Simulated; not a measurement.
# Pr2Ir4, a composed functional: a self-consistent calculation at fixed positions

Program: an electronic-structure code (development build), plane waves with its own PAW datasets. The cell matches entry 1523725 of the Crystallography Open Database, at 1.028 times its volume per atom.

## Input

Lengths are in Å, energies in eV and positions fractional. Keys for the starting density, mixing and convergence are left out.

```yaml
crystal:
  lattice:
    - [0.0, 3.84584905, 3.84584905]
    - [3.84584905, 0.0, 3.84584905]
    - [3.84584905, 3.84584905, 0.0]
  atoms:
    - { symbol: Pr, position: [0.0, 0.0, 0.0] }
    - { symbol: Pr, position: [0.25, 0.25, 0.25] }
    - { symbol: Ir, position: [0.625, 0.625, 0.625] }
    - { symbol: Ir, position: [0.125, 0.625, 0.625] }
    - { symbol: Ir, position: [0.625, 0.625, 0.125] }
    - { symbol: Ir, position: [0.625, 0.125, 0.625] }
kpoints:
  mp_grid: { grid: [4, 4, 4], shift: [0.0, 0.0, 0.0] }
magnetization:
  spin_polarized: false
scf:
  occupations: { method: fermi_dirac }
  lower_state_search: "off"
hamiltonian:
  pseudopotentials: { kind: paw }
  xc: { exchange: { slater: 0.78, rpbe: 0.22 }, correlation: pbe }
basis:
  ecutwfc: 420
```

## Result

- Free energy: -60112.4374 eV per cell, -10018.7396 eV per atom (its zero depends on the PAW datasets)
- Energy extrapolated to zero smearing: -60112.0962 eV per cell
- Valence electrons: 94
- k-points at the start of the run: 8
- Spin: not polarised

Electrons near each atom are the smooth valence density's integral over a sphere (radii in Å: Pr 1.40, Ir 1.40). The spheres may overlap, only waves up to 11 Å⁻¹ are summed, and the values aren't ionic charges.

| Atom | Electrons |
|---|---|
| Pr 1 | 10.48 |
| Pr 2 | 10.48 |
| Ir 3 | 15.99 |
| Ir 4 | 15.99 |
| Ir 5 | 15.99 |
| Ir 6 | 15.99 |

Long-wave Fourier components of the smooth valence density, as its integral over the cell times exp(-iG·r), in electrons:

| h k l | d, Å | Re | Im |
|---|---|---|---|
| 0 1 0 | 4.441 | -10.1 | 10.1 |
| 1 0 0 | 4.441 | -10.1 | 10.1 |
| 0 0 1 | 4.441 | -10.1 | 10.1 |
| 1 1 1 | 4.441 | -10.1 | -10.1 |
| 1 -1 0 | 2.719 | 9.32 | 0.00 |
| 0 1 -1 | 2.719 | 9.32 | 0.00 |
| 1 0 -1 | 2.719 | 9.32 | 0.00 |
| 1 1 2 | 2.719 | 9.32 | 0.00 |
| 1 2 1 | 2.719 | 9.32 | 0.00 |
| 2 1 1 | 2.719 | 9.32 | 0.00 |
| 1 -1 1 | 2.319 | 13.7 | -13.7 |
| 1 -1 -1 | 2.319 | 13.7 | 13.7 |
| 0 2 1 | 2.319 | 13.7 | 13.7 |
| 1 1 -1 | 2.319 | 13.7 | -13.7 |

This state isn't known to be the ground state.
